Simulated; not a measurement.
# Mn2Ge2N6, PBEsol: a self-consistent calculation at fixed positions

Program: an electronic-structure code (development build), plane waves with its own PAW datasets. The cell is a known structure type with other elements put in, at an estimated volume. It was generated, and needn't be a real material.

## Input

Lengths are in Å, energies in eV and positions fractional. Keys for the starting density, mixing and convergence are left out.

```yaml
crystal:
  lattice:
    - [0.0, -2.96793482, 4.3300233]
    - [2.45034247, -1.67464785, -4.3300233]
    - [3.17289886, 1.67464785, 4.3300233]
  atoms:
    - { symbol: Mn, position: [0.6383, 0.3617, 0.0851] }
    - { symbol: Mn, position: [0.3617, 0.6383, 0.9149] }
    - { symbol: Ge, position: [0.8488, 0.1512, 0.4536] }
    - { symbol: Ge, position: [0.1512, 0.8488, 0.5464] }
    - { symbol: "N", position: [0.04, 0.557, 0.744] }
    - { symbol: "N", position: [0.443, 0.227, 0.744] }
    - { symbol: "N", position: [0.773, 0.96, 0.744] }
    - { symbol: "N", position: [0.96, 0.443, 0.256] }
    - { symbol: "N", position: [0.557, 0.773, 0.256] }
    - { symbol: "N", position: [0.227, 0.04, 0.256] }
kpoints:
  mp_grid: { grid: [4, 4, 4], shift: [0.0, 0.0, 0.5] }
magnetization:
  spin_polarized: false
scf:
  occupations: { method: fermi_dirac }
  lower_state_search: "off"
hamiltonian:
  pseudopotentials: { kind: paw }
  xc: pbesol
basis:
  ecutwfc: 420
```

## Result

- Free energy: -18508.7935 eV per cell, -1850.8793 eV per atom (its zero depends on the PAW datasets)
- Energy extrapolated to zero smearing: -18508.6050 eV per cell
- Valence electrons: 88
- k-points at the start of the run: 12
- Spin: not polarised

Electrons near each atom are the smooth valence density's integral over a sphere (radii in Å: Mn 1.40, Ge 1.40, N 1.02). The spheres may overlap, only waves up to 11 Å⁻¹ are summed, and the values aren't ionic charges.

| Atom | Electrons |
|---|---|
| Mn 1 | 14.51 |
| Mn 2 | 14.51 |
| Ge 3 | 13.65 |
| Ge 4 | 13.65 |
| N 5 | 4.69 |
| N 6 | 4.69 |
| N 7 | 4.69 |
| N 8 | 4.69 |
| N 9 | 4.69 |
| N 10 | 4.69 |

Long-wave Fourier components of the smooth valence density, as its integral over the cell times exp(-iG·r), in electrons:

| h k l | d, Å | Re | Im |
|---|---|---|---|
| 0 0 1 | 4.737 | -1.56 | 0.00 |
| 0 1 0 | 4.330 | -1.20 | 0.00 |
| 1 0 0 | 4.330 | -1.20 | 0.00 |
| 1 -1 1 | 4.330 | -1.20 | 0.00 |
| 0 1 -1 | 3.829 | -13.9 | 0.00 |
| 1 0 1 | 3.829 | -13.9 | 0.00 |
| 1 -1 0 | 3.829 | -13.9 | 0.00 |
| 0 1 1 | 2.799 | -30.6 | 0.00 |
| 1 0 -1 | 2.799 | -30.6 | 0.00 |
| 1 -1 2 | 2.799 | -30.6 | 0.00 |
| 1 1 0 | 2.625 | 28.1 | 0.00 |
| 1 -2 1 | 2.625 | 28.1 | 0.00 |
| 2 -1 1 | 2.625 | 28.1 | 0.00 |
| 0 1 -2 | 2.410 | 6.20 | 0.00 |

This state isn't known to be the ground state.
